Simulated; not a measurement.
# SnTiPt, a composed functional: a self-consistent calculation at fixed positions

Program: an electronic-structure code (development build), plane waves with its own PAW datasets. The cell matches entry 1522660 of the Crystallography Open Database, at 1.006 times its volume per atom.

## Input

Lengths are in Å, energies in eV and positions fractional. Keys for the starting density, mixing and convergence are left out.

```yaml
crystal:
  lattice:
    - [0.0, 3.085586, 3.085586]
    - [3.085586, 0.0, 3.085586]
    - [3.085586, 3.085586, 0.0]
  atoms:
    - { symbol: Sn, position: [0.5, 0.5, 0.5] }
    - { symbol: Ti, position: [0.0, 0.0, 0.0] }
    - { symbol: Pt, position: [0.25, 0.25, 0.25] }
kpoints:
  mp_grid: { grid: [3, 3, 3], shift: [0, 0, 0] }
magnetization:
  spin_polarized: false
scf:
  occupations: { method: gaussian, width: 0.0657 }
hamiltonian:
  pseudopotentials: { kind: paw }
  xc:
    exchange: pbe
    correlation: pbe
    exx: { coeff: 0.351, omega: 0.135 }
basis:
  ecutwfc: 420
```

## Result

The hybrid ran on the mesh above. Its free energy and density were then corrected to a 5×5×5 mesh, by adding the change that a PBE run showed between the two meshes.

- Free energy: -21058.0582 eV per cell, -7019.3527 eV per atom (its zero depends on the PAW datasets)
- Valence electrons: 44
- k-points at the start of the run: 4
- Spin: not polarised

Electrons near each atom are the smooth valence density's integral over a sphere (radii in Å: Sn 1.40, Ti 1.40, Pt 1.40). The spheres may overlap, only waves up to 11 Å⁻¹ are summed, and the values aren't ionic charges.

| Atom | Electrons |
|---|---|
| Sn 1 | 12.48 |
| Ti 2 | 10.73 |
| Pt 3 | 17.36 |

Long-wave Fourier components of the smooth valence density, as the integral over the cell of the density times exp(-iG·r), in electrons:

| h k l | d, Å | Re | Im |
|---|---|---|---|
| 0 1 0 | 3.563 | -1.22 | -12.5 |
| 1 0 0 | 3.563 | -1.22 | -12.5 |
| 1 1 1 | 3.563 | -1.22 | 12.5 |
| 0 0 1 | 3.563 | -1.22 | -12.5 |
| 0 1 1 | 3.086 | 4.49 | 0.00 |
| 1 0 1 | 3.086 | 4.49 | 0.00 |
| 1 1 0 | 3.086 | 4.49 | 0.00 |
| 1 2 1 | 2.182 | 18.4 | 0.00 |
| 2 1 1 | 2.182 | 18.4 | 0.00 |
| 0 1 -1 | 2.182 | 18.4 | 0.00 |
| 1 0 -1 | 2.182 | 18.4 | 0.00 |
| 1 1 2 | 2.182 | 18.4 | 0.00 |
| 1 -1 0 | 2.182 | 18.4 | 0.00 |
| 0 1 2 | 1.861 | -0.41 | 5.38 |

This state isn't known to be the ground state.
